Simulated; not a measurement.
# Pt4Sn4, a composed functional: a self-consistent calculation at fixed positions

Program: an electronic-structure code (development build), plane waves with its own PAW datasets. The cell is a known structure type with other elements put in, then strained and with its atoms displaced. It was generated, and needn't be a real material.

## Input

Lengths are in Å, energies in eV and positions fractional. Keys for the starting density, mixing and convergence are left out.

```yaml
crystal:
  lattice:
    - [6.327016, -0.045402, 0.020157]
    - [-0.044037, 6.104849, -0.011407]
    - [0.012343, -0.007202, 3.964468]
  atoms:
    - { symbol: Pt, position: [0.179065, 0.981279, 0.247252] }
    - { symbol: Pt, position: [0.821674, 0.990221, 0.750014] }
    - { symbol: Pt, position: [0.630997, 0.527661, 0.790161] }
    - { symbol: Pt, position: [0.286413, 0.530542, 0.25027] }
    - { symbol: Sn, position: [0.588018, 0.190459, 0.170975] }
    - { symbol: Sn, position: [0.408734, 0.797701, 0.717925] }
    - { symbol: Sn, position: [0.109356, 0.301232, 0.782366] }
    - { symbol: Sn, position: [0.917215, 0.686517, 0.276184] }
kpoints:
  mp_grid: { grid: [2, 2, 3], shift: [0, 0, 0] }
magnetization:
  spin_polarized: false
scf:
  occupations: { method: methfessel_paxton, width: 0.0132 }
hamiltonian:
  pseudopotentials: { kind: paw }
  xc: { exchange: pbe, correlation: pbe, exx: { coeff: 0.189 } }
basis:
  ecutwfc: 420
```

## Result

The hybrid ran on the mesh above. Its free energy and density were then corrected to a 3×3×5 mesh, by adding the change that a PBE run showed between the two meshes.

- Free energy: -74199.3188 eV per cell, -9274.9149 eV per atom (its zero depends on the PAW datasets)
- Valence electrons: 128
- k-points at the start of the run: 8
- Spin: not polarised

Electrons near each atom are the smooth valence density's integral over a sphere (radii in Å: Pt 1.40, Sn 1.40). The spheres may overlap, only waves up to 11 Å⁻¹ are summed, and the values aren't ionic charges.

| Atom | Electrons |
|---|---|
| Pt 1 | 17.22 |
| Pt 2 | 17.12 |
| Pt 3 | 17.35 |
| Pt 4 | 17.30 |
| Sn 5 | 12.34 |
| Sn 6 | 12.82 |
| Sn 7 | 12.36 |
| Sn 8 | 12.52 |

Long-wave Fourier components of the smooth valence density, as its integral over the cell times exp(-iG·r), in electrons:

| h k l | d, Å | Re | Im |
|---|---|---|---|
| 1 0 0 | 6.326 | -1.25 | -5.71 |
| 0 1 0 | 6.104 | -0.12 | 8.57 |
| 1 -1 0 | 4.425 | 11.8 | 4.38 |
| 1 1 0 | 4.362 | 13.7 | 3.13 |
| 0 0 1 | 3.964 | 6.68 | 0.47 |
| 1 0 1 | 3.369 | -27.1 | -3.34 |
| 1 0 -1 | 3.350 | 19.1 | 10.1 |
| 0 1 -1 | 3.330 | -3.38 | -8.83 |
| 0 1 1 | 3.319 | -0.01 | -7.30 |
| 2 0 0 | 3.163 | -12.1 | -7.21 |
| 0 2 0 | 3.052 | 17.2 | -5.96 |
| 1 -1 1 | 2.963 | -26.2 | 8.89 |
| 1 -1 -1 | 2.942 | 27.7 | -13.4 |
| 1 1 1 | 2.936 | 24.3 | 1.39 |

This state isn't known to be the ground state.
